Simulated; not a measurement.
# Ti2O4, r2SCAN: a self-consistent calculation at fixed positions

Program: an electronic-structure code (development build), plane waves with its own PAW datasets. The cell is strained, with displaced atoms. It was generated, and needn't be a real material.

## Input

Lengths are in Å, energies in eV and positions fractional. Keys for the starting density, mixing and convergence are left out.

```yaml
crystal:
  lattice:
    - [-1.86804879, 1.91887873, 4.71610577]
    - [1.81379848, -1.92848204, 4.69835964]
    - [1.89067521, 1.95110846, -4.71992286]
  atoms:
    - { symbol: Ti, position: [0.98824585, 0.997299, 0.99339486] }
    - { symbol: Ti, position: [0.74134965, 0.25194207, 0.49223899] }
    - { symbol: O, position: [0.18522329, 0.17237462, 0.00135857] }
    - { symbol: O, position: [0.91920632, 0.42484541, 0.49911277] }
    - { symbol: O, position: [0.57880565, 0.08104925, 0.51297953] }
    - { symbol: O, position: [0.83580227, 0.80394172, 0.99669055] }
kpoints:
  mp_grid: { grid: [5, 5, 7], shift: [0.0, 0.0, 0.5] }
magnetization:
  spin_polarized: false
scf:
  occupations: { method: cold, width: 0.1677 }
  lower_state_search: "off"
hamiltonian:
  pseudopotentials: { kind: paw }
  xc: r2scan
basis:
  ecutwfc: 500
```

## Result

- Free energy: -7286.8108 eV per cell, -1214.4685 eV per atom (its zero depends on the PAW datasets)
- Energy extrapolated to zero smearing: -7286.8108 eV per cell
- Valence electrons: 48
- k-points at the start of the run: 88
- Spin: not polarised

Electrons near each atom are the smooth valence density's integral over a sphere (radii in Å: Ti 1.40, O 0.95). The spheres may overlap, only waves up to 11 Å⁻¹ are summed, and the values aren't ionic charges.

| Atom | Electrons |
|---|---|
| Ti 1 | 13.05 |
| Ti 2 | 13.45 |
| O 3 | 5.90 |
| O 4 | 6.05 |
| O 5 | 5.93 |
| O 6 | 6.02 |

Long-wave Fourier components of the smooth valence density, as its integral over the cell times exp(-iG·r), in electrons:

| h k l | d, Å | Re | Im |
|---|---|---|---|
| 1 1 -1 | 4.707 | -0.45 | 0.63 |
| 0 1 -1 | 3.582 | 12.6 | 12.4 |
| 1 0 0 | 3.577 | 12.1 | 13.1 |
| 1 0 -1 | 3.461 | 12.7 | -12.3 |
| 0 1 0 | 3.433 | 11.6 | -12.1 |
| 0 0 1 | 2.692 | 0.01 | 0.32 |
| 1 -1 0 | 2.660 | -0.10 | -1.46 |
| 1 2 -2 | 2.440 | -2.34 | 1.32 |
| 2 1 -1 | 2.435 | -1.67 | 2.99 |
| 2 1 -2 | 2.408 | -1.16 | -0.67 |
| 1 2 -1 | 2.381 | -1.36 | -1.90 |
| 2 2 -2 | 2.353 | 7.24 | 0.35 |
| 1 1 -2 | 2.347 | 2.41 | -0.56 |
| 1 1 0 | 2.327 | 2.73 | 0.78 |

This state isn't known to be the ground state.
